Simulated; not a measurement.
# Sr2Cd2, a composed functional: a self-consistent calculation at fixed positions

Program: an electronic-structure code (development build), plane waves with its own PAW datasets. The cell is strained, with displaced atoms. It was generated, and needn't be a real material.

## Input

Lengths are in Å, energies in eV and positions fractional. Keys for the starting density, mixing and convergence are left out.

```yaml
crystal:
  lattice:
    - [3.952744, -0.113616, -3.881235]
    - [-0.03006, 3.865253, 0.083556]
    - [3.921081, 0.053495, 3.849572]
  atoms:
    - { symbol: Sr, position: [0.032429, 0.572957, 0.53107] }
    - { symbol: Sr, position: [0.469873, 0.552569, 0.02573] }
    - { symbol: Cd, position: [0.028025, 0.999875, 0.022917] }
    - { symbol: Cd, position: [0.519025, 0.026927, 0.527432] }
kpoints:
  mp_grid: { grid: [3, 5, 4], shift: [0.0, 0.5, 0.0] }
magnetization:
  spin_polarized: false
scf:
  occupations: { method: fermi_dirac }
  lower_state_search: "off"
hamiltonian:
  pseudopotentials: { kind: paw }
  xc: { exchange: b88, correlation: pbe }
basis:
  ecutwfc: 420
```

## Result

- Free energy: -23662.2923 eV per cell, -5915.5731 eV per atom (its zero depends on the PAW datasets)
- Energy extrapolated to zero smearing: -23662.2407 eV per cell
- Valence electrons: 60
- k-points at the start of the run: 31
- Spin: not polarised

Electrons near each atom are the smooth valence density's integral over a sphere (radii in Å: Sr 1.40, Cd 1.40). The spheres may overlap, only waves up to 11 Å⁻¹ are summed, and the values aren't ionic charges.

| Atom | Electrons |
|---|---|
| Sr 1 | 8.09 |
| Sr 2 | 8.10 |
| Cd 3 | 18.81 |
| Cd 4 | 18.78 |

Long-wave Fourier components of the smooth valence density, as its integral over the cell times exp(-iG·r), in electrons:

| h k l | d, Å | Re | Im |
|---|---|---|---|
| 1 0 0 | 5.535 | -0.17 | -3.96 |
| 0 0 1 | 5.493 | 0.13 | 0.74 |
| 1 0 1 | 3.937 | 18.3 | -7.28 |
| 1 0 -1 | 3.863 | 19.6 | -1.68 |
| 0 1 0 | 3.862 | 20.0 | 1.97 |
| 1 -1 0 | 3.231 | -0.70 | -2.02 |
| 0 1 1 | 3.190 | 0.23 | 2.03 |
| 0 1 -1 | 3.130 | -0.25 | 1.50 |
| 1 1 0 | 3.107 | 1.31 | 3.74 |
| 1 -1 -1 | 2.792 | 32.2 | 6.84 |
| 1 -1 1 | 2.778 | 32.7 | -3.87 |
| 2 0 0 | 2.768 | 31.9 | -7.49 |
| 0 0 2 | 2.747 | 31.6 | -10.7 |
| 1 1 1 | 2.736 | 29.8 | -13.9 |

This state isn't known to be the ground state.
